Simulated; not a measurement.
# Ca4Au4Bi4Cd, a composed functional: a self-consistent calculation at fixed positions

Program: an electronic-structure code (development build), plane waves with its own PAW datasets. The cell is a crystal's, with a point defect. It was generated, and needn't be a real material.

## Input

Lengths are in Å, energies in eV and positions fractional. Keys for the starting density, mixing and convergence are left out.

```yaml
crystal:
  lattice:
    - [-3.509823, 0.02913, 3.500184]
    - [3.572859, -6.912671, 3.504962]
    - [3.575324, 6.973395, 3.623945]
  atoms:
    - { symbol: Ca, position: [0.98115, 0.006173, 0.98983] }
    - { symbol: Ca, position: [0.980298, 0.482632, 0.490287] }
    - { symbol: Ca, position: [0.521072, 0.98761, 0.505021] }
    - { symbol: Ca, position: [0.502355, 0.514269, 0.006354] }
    - { symbol: Au, position: [0.02765, 0.119669, 0.360207] }
    - { symbol: Au, position: [0.021594, 0.610701, 0.86717] }
    - { symbol: Au, position: [0.51148, 0.107972, 0.889635] }
    - { symbol: Au, position: [0.485551, 0.623236, 0.365405] }
    - { symbol: Bi, position: [0.992993, 0.270476, 0.759641] }
    - { symbol: Bi, position: [0.016836, 0.732116, 0.24088] }
    - { symbol: Bi, position: [0.472281, 0.227242, 0.24656] }
    - { symbol: Bi, position: [0.503496, 0.75534, 0.750836] }
    - { symbol: Cd, position: [0.541439, 0.834737, 0.13673] }
kpoints:
  mp_grid: { grid: [4, 3, 3], shift: [0.0, 0.5, 0.5] }
magnetization:
  spin_polarized: false
scf:
  occupations: { method: fermi_dirac }
  lower_state_search: "off"
hamiltonian:
  pseudopotentials: { kind: paw }
  xc: { exchange: { slater: 0.37, rpbe: 0.63 }, correlation: pbe }
basis:
  ecutwfc: 420
```

## Result

- Free energy: -116471.3522 eV per cell, -8959.3348 eV per atom (its zero depends on the PAW datasets)
- Energy extrapolated to zero smearing: -116471.2953 eV per cell
- Valence electrons: 196
- k-points at the start of the run: 19
- Spin: not polarised

Electrons near each atom are the smooth valence density's integral over a sphere (radii in Å: Ca 1.40, Au 1.40, Bi 1.40, Cd 1.40). The spheres may overlap, only waves up to 11 Å⁻¹ are summed, and the values aren't ionic charges.

| Atom | Electrons |
|---|---|
| Ca 1 | 8.52 |
| Ca 2 | 8.41 |
| Ca 3 | 8.43 |
| Ca 4 | 8.56 |
| Au 5 | 17.87 |
| Au 6 | 17.88 |
| Au 7 | 17.87 |
| Au 8 | 17.89 |
| Bi 9 | 12.85 |
| Bi 10 | 12.93 |
| Bi 11 | 12.89 |
| Bi 12 | 12.86 |
| Cd 13 | 18.93 |

Long-wave Fourier components of the smooth valence density, as its integral over the cell times exp(-iG·r), in electrons:

| h k l | d, Å | Re | Im |
|---|---|---|---|
| 0 0 1 | 8.213 | 16.7 | -16.7 |
| 0 1 0 | 8.118 | 9.17 | 17.0 |
| 0 1 -1 | 6.942 | -3.05 | 18.1 |
| 0 1 1 | 5.047 | 16.9 | 0.70 |
| 1 0 0 | 4.957 | -16.7 | -0.24 |
| 1 0 1 | 4.252 | -13.0 | 16.8 |
| 1 -1 0 | 4.248 | -10.8 | 21.8 |
| 1 0 -1 | 4.235 | -7.62 | -9.23 |
| 0 1 -2 | 4.227 | -13.2 | 3.86 |
| 1 1 0 | 4.213 | -16.5 | -13.4 |
| 0 2 -1 | 4.188 | -2.63 | -5.38 |
| 0 0 2 | 4.106 | -19.2 | 42.3 |
| 0 2 0 | 4.059 | -13.6 | -44.5 |
| 1 -1 1 | 4.057 | -11.0 | -43.1 |

This state isn't known to be the ground state.
